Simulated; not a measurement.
# Zr, PBEsol: a self-consistent calculation at fixed positions

Program: an electronic-structure code (development build), plane waves with its own PAW datasets. The system is an isolated atom, molecule or cluster in a periodic box.

## Input

Lengths are in Å, energies in eV and positions fractional. Keys for the starting density, mixing and convergence are left out.

```yaml
crystal:
  lattice:
    - [8.797329, 0.0, 0.0]
    - [0.0, 8.797329, 0.0]
    - [0.0, 0.0, 8.797329]
  atoms:
    - { symbol: Zr, position: [0.5, 0.5, 0.5], spin: 2.0 }
kpoints:
  mp_grid: { grid: [1, 1, 1], shift: [0.0, 0.0, 0.0] }
magnetization:
  spin_polarized: true
scf:
  occupations: { method: gaussian, width: 0.0506 }
hamiltonian:
  pseudopotentials: { kind: paw }
  xc: pbesol
basis:
  ecutwfc: 420
```

## Result

- Free energy: -4121.8991 eV per cell, -4121.8991 eV per atom (its zero depends on the PAW datasets)
- Energy extrapolated to zero smearing: -4121.8991 eV per cell
- Valence electrons: 12
- k-points at the start of the run: 1 (the crystal's symmetry wasn't imposed)
- Spin: collinear
- Total spin moment of the cell: about 4.0 μB

Electrons near each atom are the smooth valence density's integral over a sphere (radii in Å: Zr 1.40). The spheres may overlap, only waves up to 11 Å⁻¹ are summed, and the values aren't ionic charges. The spin moments are the program's own, from other spheres that don't overlap.

| Atom | Electrons | Spin moment, μB |
|---|---|---|
| Zr 1 | 9.97 | 3.96 |

Long-wave Fourier components of the smooth valence density, as its integral over the cell times exp(-iG·r), in electrons:

| h k l | d, Å | Re | Im |
|---|---|---|---|
| 0 0 1 | 8.797 | -10.8 | 0.00 |
| 0 1 0 | 8.797 | -10.8 | 0.00 |
| 1 0 0 | 8.797 | -10.8 | 0.00 |
| 0 1 1 | 6.221 | 9.81 | 0.00 |
| 0 1 -1 | 6.221 | 9.83 | 0.00 |
| 1 0 1 | 6.221 | 9.83 | 0.00 |
| 1 0 -1 | 6.221 | 9.81 | 0.00 |
| 1 1 0 | 6.221 | 9.83 | 0.00 |
| 1 -1 0 | 6.221 | 9.81 | 0.00 |
| 1 1 1 | 5.079 | -8.98 | 0.00 |
| 1 1 -1 | 5.079 | -8.98 | 0.00 |
| 1 -1 1 | 5.079 | -8.98 | 0.00 |
| 1 -1 -1 | 5.079 | -9.04 | 0.00 |
| 0 0 2 | 4.399 | 8.37 | 0.00 |

This state isn't known to be the ground state.
